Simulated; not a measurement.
# Pb2Mg4S8, r2SCAN: a self-consistent calculation at fixed positions

Program: an electronic-structure code (development build), plane waves with its own PAW datasets. The cell is a known structure type with other elements put in, at an estimated volume. It was generated, and needn't be a real material.

## Input

Lengths are in Å, energies in eV and positions fractional. Keys for the starting density, mixing and convergence are left out.

```yaml
crystal:
  lattice:
    - [-9.855655, 0.0, 0.0]
    - [0.0, 0.0, 5.9078]
    - [0.0, 5.379943, 2.9539]
  atoms:
    - { symbol: Pb, position: [0.75, 0.9704, 0.0598] }
    - { symbol: Pb, position: [0.25, 0.0302, 0.9402] }
    - { symbol: Mg, position: [0.9459, 0.361, 0.3434] }
    - { symbol: Mg, position: [0.0541, 0.7044, 0.6566] }
    - { symbol: Mg, position: [0.5541, 0.361, 0.3434] }
    - { symbol: Mg, position: [0.4459, 0.7044, 0.6566] }
    - { symbol: S, position: [0.9436, 0.9969, 0.3816] }
    - { symbol: S, position: [0.0564, 0.3785, 0.6184] }
    - { symbol: S, position: [0.5564, 0.9969, 0.3816] }
    - { symbol: S, position: [0.4436, 0.3785, 0.6184] }
    - { symbol: S, position: [0.0, 0.6412, 0.0] }
    - { symbol: S, position: [0.5, 0.6412, 0.0] }
    - { symbol: S, position: [0.75, 0.4678, 0.3698] }
    - { symbol: S, position: [0.25, 0.8376, 0.6302] }
kpoints:
  mp_grid: { grid: [2, 4, 4], shift: [0.0, 0.0, 0.0] }
magnetization:
  spin_polarized: false
scf:
  occupations: { method: gaussian, width: 0.024 }
  lower_state_search: "off"
hamiltonian:
  pseudopotentials: { kind: paw }
  xc: r2scan
basis:
  ecutwfc: 500
```

## Result

- Free energy: -38790.5457 eV per cell, -2770.7533 eV per atom (its zero depends on the PAW datasets)
- Energy extrapolated to zero smearing: -38790.5444 eV per cell
- Valence electrons: 116
- k-points at the start of the run: 14
- Spin: not polarised

Electrons near each atom are the smooth valence density's integral over a sphere (radii in Å: Pb 1.40, Mg 1.40, S 1.32). The spheres may overlap, only waves up to 11 Å⁻¹ are summed, and the values aren't ionic charges.

| Atom | Electrons |
|---|---|
| Pb 1 | 11.85 |
| Pb 2 | 11.85 |
| Mg 3 | 10.73 |
| Mg 4 | 10.73 |
| Mg 5 | 10.73 |
| Mg 6 | 10.73 |
| S 7 | 5.55 |
| S 8 | 5.55 |
| S 9 | 5.55 |
| S 10 | 5.55 |
| S 11 | 5.51 |
| S 12 | 5.51 |
| S 13 | 5.53 |
| S 14 | 5.53 |

Long-wave Fourier components of the smooth valence density, as its integral over the cell times exp(-iG·r), in electrons:

| h k l | d, Å | Re | Im |
|---|---|---|---|
| 0 0 1 | 5.380 | -9.72 | 0.00 |
| 0 1 0 | 5.179 | 0.04 | 7.21 |
| 0 1 1 | 5.179 | 0.04 | 7.21 |
| 2 0 0 | 4.928 | 19.1 | 0.00 |
| 1 0 1 | 4.722 | 27.5 | 0.00 |
| 1 0 -1 | 4.722 | -27.5 | 0.00 |
| 1 1 0 | 4.584 | 8.16 | -3.23 |
| 1 1 1 | 4.584 | -8.16 | 3.23 |
| 1 -1 0 | 4.584 | -8.16 | -3.23 |
| 1 -1 -1 | 4.584 | 8.16 | 3.23 |
| 2 0 1 | 3.634 | -25.7 | 0.00 |
| 2 0 -1 | 3.634 | -25.7 | 0.00 |
| 2 1 0 | 3.570 | -29.4 | 1.89 |
| 2 1 1 | 3.570 | -29.4 | 1.89 |

This state isn't known to be the ground state.
